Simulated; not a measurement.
# YNi2As2, PBE: a self-consistent calculation at fixed positions

Program: an electronic-structure code (development build), plane waves with its own PAW datasets. The cell is a known structure type with other elements put in, then strained and with its atoms displaced. It was generated, and needn't be a real material.

## Input

Lengths are in Å, energies in eV and positions fractional. Keys for the starting density, mixing and convergence are left out.

```yaml
crystal:
  lattice:
    - [0.017697, 3.981233, 0.042165]
    - [3.941746, 0.017697, -0.079158]
    - [2.075758, 1.948309, -4.909749]
  atoms:
    - { symbol: "Y", position: [0.97519, 0.063815, 0.956925] }
    - { symbol: Ni, position: [0.76063, 0.267757, 0.502176] }
    - { symbol: Ni, position: [0.262232, 0.743653, 0.494399] }
    - { symbol: As, position: [0.375452, 0.354308, 0.297503] }
    - { symbol: As, position: [0.627502, 0.615689, 0.750982] }
kpoints:
  mp_grid: { grid: [5, 5, 4], shift: [0.0, 0.0, 0.0] }
magnetization:
  spin_polarized: false
scf:
  occupations: { method: methfessel_paxton, width: 0.0171 }
  lower_state_search: "off"
hamiltonian:
  pseudopotentials: { kind: paw }
  xc: pbe
basis:
  ecutwfc: 420
```

## Result

- Free energy: -25243.2742 eV per cell, -5048.6548 eV per atom (its zero depends on the PAW datasets)
- Energy extrapolated to zero smearing: -25243.2741 eV per cell
- Valence electrons: 77
- k-points at the start of the run: 51
- Spin: not polarised

Electrons near each atom are the smooth valence density's integral over a sphere (radii in Å: Y 1.40, Ni 1.38, As 1.40). The spheres may overlap, only waves up to 11 Å⁻¹ are summed, and the values aren't ionic charges.

| Atom | Electrons |
|---|---|
| Y 1 | 8.99 |
| Ni 2 | 18.26 |
| Ni 3 | 18.27 |
| As 4 | 14.74 |
| As 5 | 14.55 |

Long-wave Fourier components of the smooth valence density, as its integral over the cell times exp(-iG·r), in electrons:

| h k l | d, Å | Re | Im |
|---|---|---|---|
| 0 0 1 | 4.888 | -28.1 | 2.37 |
| 1 0 0 | 3.714 | -9.66 | 1.21 |
| 0 1 1 | 3.705 | -4.69 | -0.13 |
| 1 0 1 | 3.659 | -8.12 | 4.92 |
| 0 1 0 | 3.604 | -11.6 | -3.86 |
| 1 1 1 | 2.813 | -2.29 | 1.39 |
| 1 -1 0 | 2.787 | -3.23 | 1.50 |
| 0 1 2 | 2.561 | 16.3 | -2.60 |
| 1 0 -1 | 2.548 | 19.2 | 1.51 |
| 1 0 2 | 2.495 | 18.8 | -2.19 |
| 1 -1 -1 | 2.467 | 26.2 | -0.11 |
| 0 1 -1 | 2.463 | 18.2 | 0.95 |
| 1 1 2 | 2.453 | 23.8 | 0.04 |
| 0 0 2 | 2.444 | 11.8 | 7.61 |

This state isn't known to be the ground state.
